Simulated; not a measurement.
# Zr2Ge2, r2SCAN: a self-consistent calculation at fixed positions

Program: an electronic-structure code (development build), plane waves with its own PAW datasets. The cell is a known structure type with other elements put in, then strained and with its atoms displaced. It was generated, and needn't be a real material.

## Input

Lengths are in Å, energies in eV and positions fractional. Keys for the starting density, mixing and convergence are left out.

```yaml
crystal:
  lattice:
    - [3.742323, -0.098887, -0.073563]
    - [2.00143, -5.242789, -0.161412]
    - [0.073251, -0.094205, -3.85743]
  atoms:
    - { symbol: Zr, position: [0.645729, 0.705027, 0.741329] }
    - { symbol: Zr, position: [0.330542, 0.285692, 0.25967] }
    - { symbol: Ge, position: [0.921324, 0.160146, 0.746846] }
    - { symbol: Ge, position: [0.070172, 0.851631, 0.259907] }
kpoints:
  mp_grid: { grid: [5, 4, 5], shift: [0.0, 0.0, 0.5] }
magnetization:
  spin_polarized: false
scf:
  occupations: { method: gaussian, width: 0.2691 }
  lower_state_search: "off"
hamiltonian:
  pseudopotentials: { kind: paw }
  xc: r2scan
basis:
  ecutwfc: 500
```

## Result

- Free energy: -16998.9688 eV per cell, -4249.7422 eV per atom (its zero depends on the PAW datasets)
- Energy extrapolated to zero smearing: -16998.9439 eV per cell
- Valence electrons: 52
- k-points at the start of the run: 51
- Spin: not polarised

Electrons near each atom are the smooth valence density's integral over a sphere (radii in Å: Zr 1.40, Ge 1.40). The spheres may overlap, only waves up to 11 Å⁻¹ are summed, and the values aren't ionic charges.

| Atom | Electrons |
|---|---|
| Zr 1 | 10.04 |
| Zr 2 | 10.06 |
| Ge 3 | 13.40 |
| Ge 4 | 13.38 |

Long-wave Fourier components of the smooth valence density, as its integral over the cell times exp(-iG·r), in electrons:

| h k l | d, Å | Re | Im |
|---|---|---|---|
| 0 1 0 | 5.184 | 9.05 | -0.64 |
| 0 0 1 | 3.852 | -1.81 | 0.02 |
| 1 1 0 | 3.573 | 9.10 | -1.18 |
| 1 0 0 | 3.461 | 11.1 | -0.08 |
| 0 1 1 | 3.164 | 4.07 | -1.26 |
| 0 1 -1 | 3.025 | -4.94 | 0.65 |
| 1 1 1 | 2.689 | 16.0 | 0.55 |
| 1 2 0 | 2.603 | 10.3 | 1.07 |
| 1 0 1 | 2.598 | -16.4 | -0.59 |
| 0 2 0 | 2.592 | -14.9 | -0.01 |
| 1 1 -1 | 2.555 | -15.6 | -0.80 |
| 1 0 -1 | 2.551 | 15.3 | 0.97 |
| 1 -1 0 | 2.476 | 10.7 | 0.53 |
| 1 2 1 | 2.220 | 18.9 | -0.66 |

This state isn't known to be the ground state.
